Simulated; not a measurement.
# O6WBa2Ni, r2SCAN with spin-orbit coupling: a self-consistent calculation at fixed positions

Program: an electronic-structure code (development build), plane waves with its own PAW datasets. The cell is a known structure type with other elements put in, at an estimated volume. It was generated, and needn't be a real material.

## Input

Lengths are in Å, energies in eV and positions fractional. Keys for the starting density, mixing and convergence are left out.

```yaml
crystal:
  lattice:
    - [0.0, 5.793786, 0.0]
    - [5.793786, 0.0, 0.0]
    - [2.896893, 2.896893, -4.125066]
  atoms:
    - { symbol: O, position: [0.227, 0.289, 0.0] }
    - { symbol: O, position: [0.289, 0.773, 0.0] }
    - { symbol: O, position: [0.773, 0.711, 0.0] }
    - { symbol: O, position: [0.711, 0.227, 0.0] }
    - { symbol: O, position: [0.255, 0.255, 0.49] }
    - { symbol: O, position: [0.745, 0.745, 0.51] }
    - { symbol: W, position: [0.5, 0.5, 0.0] }
    - { symbol: Ba, position: [0.75, 0.25, 0.5] }
    - { symbol: Ba, position: [0.25, 0.75, 0.5] }
    - { symbol: Ni, position: [0.0, 0.0, 0.0] }
kpoints:
  mp_grid: { grid: [4, 4, 4], shift: [0.0, 0.0, 0.5] }
magnetization:
  noncollinear: true
  spin_orbit: true
scf:
  occupations: { method: fermi_dirac, width: 0.1193 }
hamiltonian:
  pseudopotentials: { kind: paw_fr }
  xc: r2scan
basis:
  ecutwfc: 500
```

## Result

- Free energy: -31538.7033 eV per cell, -3153.8703 eV per atom (its zero depends on the PAW datasets)
- Energy extrapolated to zero smearing: -31538.5986 eV per cell
- Valence electrons: 88
- k-points at the start of the run: 64 (the crystal's symmetry wasn't imposed)
- Spin: spinor wavefunctions, with every site's spin moment under 0.01 μB

Electrons near each atom are the smooth valence density's integral over a sphere (radii in Å: O 0.95, W 1.40, Ba 1.40, Ni 1.38). The spheres may overlap, only waves up to 11 Å⁻¹ are summed, and the values aren't ionic charges.

| Atom | Electrons |
|---|---|
| O 1 | 5.70 |
| O 2 | 5.70 |
| O 3 | 5.70 |
| O 4 | 5.70 |
| O 5 | 5.68 |
| O 6 | 5.68 |
| W 7 | 12.79 |
| Ba 8 | 7.38 |
| Ba 9 | 7.38 |
| Ni 10 | 17.41 |

Long-wave Fourier components of the smooth valence density, as its integral over the cell times exp(-iG·r), in electrons:

| h k l | d, Å | Re | Im |
|---|---|---|---|
| 0 1 0 | 4.741 | 4.11 | 0.00 |
| 0 1 1 | 4.741 | 4.11 | 0.00 |
| 1 0 0 | 4.741 | 4.11 | 0.00 |
| 1 0 1 | 4.741 | 4.11 | 0.00 |
| 0 0 1 | 4.125 | 24.2 | 0.00 |
| 1 1 1 | 4.097 | 23.4 | 0.00 |
| 1 -1 0 | 4.097 | 23.4 | 0.00 |
| 1 1 0 | 2.907 | 17.1 | 0.00 |
| 1 1 2 | 2.907 | 17.1 | 0.00 |
| 1 -1 1 | 2.907 | 17.1 | 0.00 |
| 1 -1 -1 | 2.907 | 17.1 | 0.00 |
| 0 2 1 | 2.897 | 19.1 | 0.00 |
| 2 0 1 | 2.897 | 19.1 | 0.00 |
| 0 1 2 | 2.484 | 6.60 | 0.00 |

A later search on this cell and these settings reached a state 146 meV per atom lower, so the state above isn't the ground state.
